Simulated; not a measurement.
# As4Sn2Zn2, a composed functional: a self-consistent calculation at fixed positions

Program: an electronic-structure code (development build), plane waves with its own PAW datasets. The cell is a known structure type with other elements put in, at an estimated volume. It was generated, and needn't be a real material.

## Input

Lengths are in Å, energies in eV and positions fractional. Keys for the starting density, mixing and convergence are left out.

```yaml
crystal:
  lattice:
    - [0.0, 5.902029, 0.0]
    - [5.902029, 0.0, 0.0]
    - [2.951015, 2.951015, -5.803142]
  atoms:
    - { symbol: As, position: [0.375, 0.389, 0.75] }
    - { symbol: As, position: [0.611, 0.125, 0.25] }
    - { symbol: As, position: [0.875, 0.861, 0.75] }
    - { symbol: As, position: [0.139, 0.625, 0.25] }
    - { symbol: Sn, position: [0.5, 0.5, 0.0] }
    - { symbol: Sn, position: [0.25, 0.75, 0.5] }
    - { symbol: Zn, position: [0.0, 0.0, 0.0] }
    - { symbol: Zn, position: [0.75, 0.25, 0.5] }
kpoints:
  mp_grid: { grid: [4, 4, 3], shift: [0.5, 0.5, 0.5] }
magnetization:
  spin_polarized: false
scf:
  occupations: { method: fermi_dirac, width: 0.014 }
  lower_state_search: "off"
hamiltonian:
  pseudopotentials: { kind: paw }
  xc: { exchange: { slater: 0.76, b88: 0.24 }, correlation: lda }
basis:
  ecutwfc: 420
```

## Result

- Free energy: -37633.1307 eV per cell, -4704.1413 eV per atom (its zero depends on the PAW datasets)
- Energy extrapolated to zero smearing: -37633.1307 eV per cell
- Valence electrons: 112
- k-points at the start of the run: 16
- Spin: not polarised

Electrons near each atom are the smooth valence density's integral over a sphere (radii in Å: As 1.40, Sn 1.40, Zn 1.40). The spheres may overlap, only waves up to 11 Å⁻¹ are summed, and the values aren't ionic charges.

| Atom | Electrons |
|---|---|
| As 1 | 14.25 |
| As 2 | 14.25 |
| As 3 | 14.25 |
| As 4 | 14.25 |
| Sn 5 | 12.54 |
| Sn 6 | 12.54 |
| Zn 7 | 11.19 |
| Zn 8 | 11.19 |

Long-wave Fourier components of the smooth valence density, as its integral over the cell times exp(-iG·r), in electrons:

| h k l | d, Å | Re | Im |
|---|---|---|---|
| 0 1 0 | 5.261 | -2.46 | 2.45 |
| 0 1 1 | 5.261 | -2.46 | -2.45 |
| 1 0 0 | 5.261 | -2.45 | -2.46 |
| 1 0 1 | 5.261 | -2.45 | 2.46 |
| 1 1 2 | 3.388 | 35.8 | -43.4 |
| 1 1 0 | 3.388 | 35.8 | 43.4 |
| 1 -1 1 | 3.388 | 35.8 | 43.4 |
| 1 -1 -1 | 3.388 | 35.8 | -43.4 |
| 0 1 2 | 3.236 | 1.48 | -1.48 |
| 1 0 2 | 3.236 | 1.48 | 1.48 |
| 0 1 -1 | 3.236 | 1.48 | 1.48 |
| 1 0 -1 | 3.236 | 1.48 | -1.48 |
| 0 2 1 | 2.951 | -6.81 | 0.00 |
| 2 0 1 | 2.951 | -6.81 | 0.00 |

This state isn't known to be the ground state.
